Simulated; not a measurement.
# AuCrCo2, PBE: a self-consistent calculation at fixed positions

Program: an electronic-structure code (development build), plane waves with its own PAW datasets. The cell is a known structure type with other elements put in, at an estimated volume. It was generated, and needn't be a real material.

## Input

Lengths are in Å, energies in eV and positions fractional. Keys for the starting density, mixing and convergence are left out.

```yaml
crystal:
  lattice:
    - [1.568135, 2.716089, 0.0]
    - [-1.568135, 2.716089, 0.0]
    - [-1.568135, 0.90536, 6.443416]
  atoms:
    - { symbol: Au, position: [0.8327, 0.3346, 0.4982] }
    - { symbol: Cr, position: [0.3333, 0.3334, 0.9999] }
    - { symbol: Co, position: [0.9403, 0.1194, 0.821] }
    - { symbol: Co, position: [0.7253, 0.5494, 0.176] }
kpoints:
  mp_grid: { grid: [7, 7, 3], shift: [0.0, 0.0, 0.5] }
magnetization:
  spin_polarized: false
scf:
  occupations: { method: fermi_dirac, width: 0.0582 }
  lower_state_search: "off"
hamiltonian:
  pseudopotentials: { kind: paw }
  xc: pbe
basis:
  ecutwfc: 420
```

## Result

- Free energy: -26773.4226 eV per cell, -6693.3556 eV per atom (its zero depends on the PAW datasets)
- Energy extrapolated to zero smearing: -26773.3998 eV per cell
- Valence electrons: 67
- k-points at the start of the run: 44
- Spin: not polarised

Electrons near each atom are the smooth valence density's integral over a sphere (radii in Å: Au 1.40, Cr 1.40, Co 1.39). The spheres may overlap, only waves up to 11 Å⁻¹ are summed, and the values aren't ionic charges.

| Atom | Electrons |
|---|---|
| Au 1 | 18.37 |
| Cr 2 | 14.73 |
| Co 3 | 17.76 |
| Co 4 | 17.80 |

Long-wave Fourier components of the smooth valence density, as its integral over the cell times exp(-iG·r), in electrons:

| h k l | d, Å | Re | Im |
|---|---|---|---|
| 0 0 1 | 6.443 | 9.62 | -0.05 |
| 0 0 2 | 3.222 | 6.33 | -0.01 |
| 0 1 1 | 2.690 | 10.1 | 17.6 |
| 1 1 0 | 2.690 | 10.1 | -17.6 |
| 1 0 0 | 2.690 | 10.1 | 17.6 |
| 0 1 0 | 2.615 | -12.0 | -20.5 |
| 1 0 -1 | 2.615 | -12.0 | -20.5 |
| 1 1 1 | 2.615 | -12.0 | 20.5 |
| 1 1 -1 | 2.368 | 1.40 | -2.64 |
| 1 0 1 | 2.368 | 1.40 | 2.64 |
| 0 1 2 | 2.368 | 1.40 | 2.63 |
| 0 1 -1 | 2.222 | -9.81 | -16.6 |
| 1 0 -2 | 2.222 | -9.80 | -16.6 |
| 1 1 2 | 2.222 | -9.80 | 16.6 |

This state isn't known to be the ground state.
